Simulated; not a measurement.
# Re6Ge6Mg, PBE: a self-consistent calculation at fixed positions

Program: an electronic-structure code (development build), plane waves with its own PAW datasets. The cell is a known structure type with other elements put in, then strained and with its atoms displaced. It was generated, and needn't be a real material.

## Input

Lengths are in Å, energies in eV and positions fractional. Keys for the starting density, mixing and convergence are left out.

```yaml
crystal:
  lattice:
    - [2.63046, 4.531182, 0.004004]
    - [-2.595526, 4.511013, -0.002388]
    - [0.010149, 0.001481, 8.311582]
  atoms:
    - { symbol: Re, position: [0.508188, 0.495209, 0.252974] }
    - { symbol: Re, position: [0.496811, 0.015114, 0.244912] }
    - { symbol: Re, position: [0.006939, 0.510356, 0.261996] }
    - { symbol: Re, position: [0.999239, 0.502093, 0.74328] }
    - { symbol: Re, position: [0.502626, 0.998279, 0.751966] }
    - { symbol: Re, position: [0.48361, 0.522079, 0.751405] }
    - { symbol: Ge, position: [0.325586, 0.332822, 0.007546] }
    - { symbol: Ge, position: [0.677142, 0.656789, 0.993773] }
    - { symbol: Mg, position: [0.008846, 0.987877, 0.004103] }
    - { symbol: Ge, position: [0.002833, 0.012303, 0.334685] }
    - { symbol: Ge, position: [0.976255, 0.023889, 0.659239] }
    - { symbol: Ge, position: [0.342988, 0.328044, 0.497045] }
    - { symbol: Ge, position: [0.676723, 0.661605, 0.492481] }
kpoints:
  mp_grid: { grid: [4, 4, 2], shift: [0.0, 0.5, 0.0] }
magnetization:
  spin_polarized: false
scf:
  occupations: { method: fermi_dirac }
  lower_state_search: "off"
hamiltonian:
  pseudopotentials: { kind: paw }
  xc: pbe
basis:
  ecutwfc: 420
```

## Result

- Free energy: -92897.7391 eV per cell, -7145.9799 eV per atom (its zero depends on the PAW datasets)
- Energy extrapolated to zero smearing: -92897.6229 eV per cell
- Valence electrons: 184
- k-points at the start of the run: 16
- Spin: not polarised

Electrons near each atom are the smooth valence density's integral over a sphere (radii in Å: Re 1.40, Ge 1.40, Mg 1.40). The spheres may overlap, only waves up to 11 Å⁻¹ are summed, and the values aren't ionic charges.

| Atom | Electrons |
|---|---|
| Re 1 | 14.18 |
| Re 2 | 14.17 |
| Re 3 | 14.19 |
| Re 4 | 14.11 |
| Re 5 | 14.10 |
| Re 6 | 14.11 |
| Ge 7 | 13.50 |
| Ge 8 | 13.47 |
| Mg 9 | 8.84 |
| Ge 10 | 13.19 |
| Ge 11 | 13.15 |
| Ge 12 | 13.51 |
| Ge 13 | 13.53 |

Long-wave Fourier components of the smooth valence density, as its integral over the cell times exp(-iG·r), in electrons:

| h k l | d, Å | Re | Im |
|---|---|---|---|
| 0 0 1 | 8.312 | -5.61 | -1.45 |
| 1 0 0 | 4.540 | -13.3 | 0.79 |
| 1 1 0 | 4.521 | -15.0 | 0.71 |
| 0 1 0 | 4.510 | -15.1 | -1.61 |
| 0 0 2 | 4.156 | -21.8 | 1.40 |
| 1 0 1 | 3.988 | -5.67 | -1.87 |
| 1 0 -1 | 3.980 | -2.86 | -1.74 |
| 1 1 1 | 3.972 | -1.94 | -0.02 |
| 1 1 -1 | 3.971 | -5.17 | 0.07 |
| 0 1 -1 | 3.967 | -0.20 | 1.85 |
| 0 1 1 | 3.961 | -4.67 | 1.87 |
| 1 0 2 | 3.069 | -3.77 | -0.19 |
| 1 0 -2 | 3.062 | -2.68 | 1.23 |
| 1 1 2 | 3.060 | -2.36 | -1.55 |

This state isn't known to be the ground state.
